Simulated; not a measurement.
# ErPd2Si2, LDA: a self-consistent calculation at fixed positions

Program: an electronic-structure code (development build), plane waves with its own PAW datasets. The cell is a known structure type with other elements put in, then strained and with its atoms displaced. It was generated, and needn't be a real material.

## Input

Lengths are in Å, energies in eV and positions fractional. Keys for the starting density, mixing and convergence are left out.

```yaml
crystal:
  lattice:
    - [0.00038, 4.160911, 0.004172]
    - [4.166717, 0.00038, -0.007826]
    - [2.092754, 2.075738, -4.886719]
  atoms:
    - { symbol: Er, position: [0.00421, 0.000284, 0.996781] }
    - { symbol: Pd, position: [0.751282, 0.229827, 0.498857] }
    - { symbol: Pd, position: [0.247859, 0.753716, 0.499466] }
    - { symbol: Si, position: [0.374679, 0.380984, 0.241947] }
    - { symbol: Si, position: [0.629148, 0.630164, 0.749992] }
kpoints:
  mp_grid: { grid: [5, 5, 4], shift: [0.0, 0.0, 0.0] }
magnetization:
  spin_polarized: false
scf:
  occupations: { method: fermi_dirac, width: 0.1192 }
  lower_state_search: "off"
hamiltonian:
  pseudopotentials: { kind: paw }
  xc: lda
basis:
  ecutwfc: 420
```

## Result

- Free energy: -26773.1415 eV per cell, -5354.6283 eV per atom (its zero depends on the PAW datasets)
- Energy extrapolated to zero smearing: -26772.7602 eV per cell
- Valence electrons: 66
- k-points at the start of the run: 51
- Spin: not polarised

Electrons near each atom are the smooth valence density's integral over a sphere (radii in Å: Er 1.40, Pd 1.40, Si 1.40). The spheres may overlap, only waves up to 11 Å⁻¹ are summed, and the values aren't ionic charges.

| Atom | Electrons |
|---|---|
| Er 1 | 19.99 |
| Pd 2 | 17.62 |
| Pd 3 | 17.61 |
| Si 4 | 3.70 |
| Si 5 | 3.76 |

Long-wave Fourier components of the smooth valence density, as the integral over the cell of the density times exp(-iG·r), in electrons:

| h k l | d, Å | Re | Im |
|---|---|---|---|
| 0 0 1 | 4.885 | -11.8 | 0.22 |
| 0 1 1 | 3.838 | 11.9 | 0.21 |
| 1 0 0 | 3.831 | 14.4 | -0.41 |
| 0 1 0 | 3.828 | 16.1 | 0.17 |
| 1 0 1 | 3.825 | 13.7 | -0.14 |
| 1 1 1 | 2.945 | -6.47 | -1.54 |
| 1 -1 0 | 2.944 | -6.45 | 0.83 |
| 0 1 2 | 2.571 | 15.4 | 0.61 |
| 1 0 -1 | 2.567 | 13.6 | -0.64 |
| 1 0 2 | 2.562 | 13.9 | 0.21 |
| 0 1 -1 | 2.561 | 12.3 | -0.41 |
| 1 -1 -1 | 2.526 | 32.6 | -1.66 |
| 1 1 2 | 2.523 | 32.6 | 1.45 |
| 1 1 0 | 2.520 | 32.5 | 0.73 |

This state isn't known to be the ground state. Spin polarisation was switched off, and a magnetic state may lie much lower.
